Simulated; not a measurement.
# Mo6NaSe8, PBE: a self-consistent calculation at fixed positions

Program: an electronic-structure code (development build), plane waves with its own PAW datasets. The cell matches entry 4303149 of the Crystallography Open Database, at 1.031 times its volume per atom.

## Input

Lengths are in Å, energies in eV and positions fractional. Keys for the starting density, mixing and convergence are left out.

```yaml
crystal:
  lattice:
    - [4.835649, 2.791865, 3.945843]
    - [-4.835649, 2.791865, 3.945843]
    - [0.0, -5.583729, 3.945843]
  atoms:
    - { symbol: Mo, position: [0.4154, 0.5592, 0.2329] }
    - { symbol: Mo, position: [0.2329, 0.4154, 0.5592] }
    - { symbol: Mo, position: [0.5592, 0.2329, 0.4154] }
    - { symbol: Mo, position: [0.5846, 0.4408, 0.7671] }
    - { symbol: Mo, position: [0.7671, 0.5846, 0.4408] }
    - { symbol: Mo, position: [0.4408, 0.7671, 0.5846] }
    - { symbol: Na, position: [0.0, 0.0, 0.0] }
    - { symbol: Se, position: [0.7559, 0.3755, 0.1187] }
    - { symbol: Se, position: [0.1187, 0.7559, 0.3755] }
    - { symbol: Se, position: [0.3755, 0.1187, 0.7559] }
    - { symbol: Se, position: [0.2441, 0.6245, 0.8813] }
    - { symbol: Se, position: [0.8813, 0.2441, 0.6245] }
    - { symbol: Se, position: [0.6245, 0.8813, 0.2441] }
    - { symbol: Se, position: [0.2288, 0.2288, 0.2288] }
    - { symbol: Se, position: [0.7712, 0.7712, 0.7712] }
kpoints:
  mp_grid: { grid: [3, 3, 3], shift: [0.5, 0.5, 0.5] }
magnetization:
  spin_polarized: false
scf:
  occupations: { method: fermi_dirac }
  lower_state_search: "off"
hamiltonian:
  pseudopotentials: { kind: paw }
  xc: pbe
basis:
  ecutwfc: 420
```

## Result

- Free energy: -74983.8370 eV per cell, -4998.9225 eV per atom (its zero depends on the PAW datasets)
- Energy extrapolated to zero smearing: -74983.6908 eV per cell
- Valence electrons: 221
- k-points at the start of the run: 6
- Spin: not polarised

Electrons near each atom are the smooth valence density's integral over a sphere (radii in Å: Mo 1.40, Na 1.40, Se 1.40). The spheres may overlap, only waves up to 11 Å⁻¹ are summed, and the values aren't ionic charges.

| Atom | Electrons |
|---|---|
| Mo 1 | 12.71 |
| Mo 2 | 12.71 |
| Mo 3 | 12.71 |
| Mo 4 | 12.71 |
| Mo 5 | 12.71 |
| Mo 6 | 12.71 |
| Na 7 | 8.32 |
| Se 8 | 15.07 |
| Se 9 | 15.07 |
| Se 10 | 15.07 |
| Se 11 | 15.07 |
| Se 12 | 15.07 |
| Se 13 | 15.07 |
| Se 14 | 15.10 |
| Se 15 | 15.10 |

Long-wave Fourier components of the smooth valence density, as its integral over the cell times exp(-iG·r), in electrons:

| h k l | d, Å | Re | Im |
|---|---|---|---|
| 0 1 0 | 6.837 | -27.5 | 0.00 |
| 1 0 0 | 6.837 | -27.5 | 0.00 |
| 0 0 1 | 6.837 | -27.5 | 0.00 |
| 0 1 -1 | 4.836 | 8.79 | 0.00 |
| 1 0 -1 | 4.836 | 8.79 | 0.00 |
| 1 -1 0 | 4.836 | 8.79 | 0.00 |
| 1 1 0 | 4.834 | 6.20 | 0.00 |
| 0 1 1 | 4.834 | 6.20 | 0.00 |
| 1 0 1 | 4.834 | 6.20 | 0.00 |
| 1 1 -1 | 3.948 | 9.96 | 0.00 |
| 1 -1 1 | 3.948 | 9.96 | 0.00 |
| 1 -1 -1 | 3.948 | 9.96 | 0.00 |
| 1 1 1 | 3.946 | 12.4 | 0.00 |
| 0 2 0 | 3.419 | -32.8 | 0.00 |

This state isn't known to be the ground state.
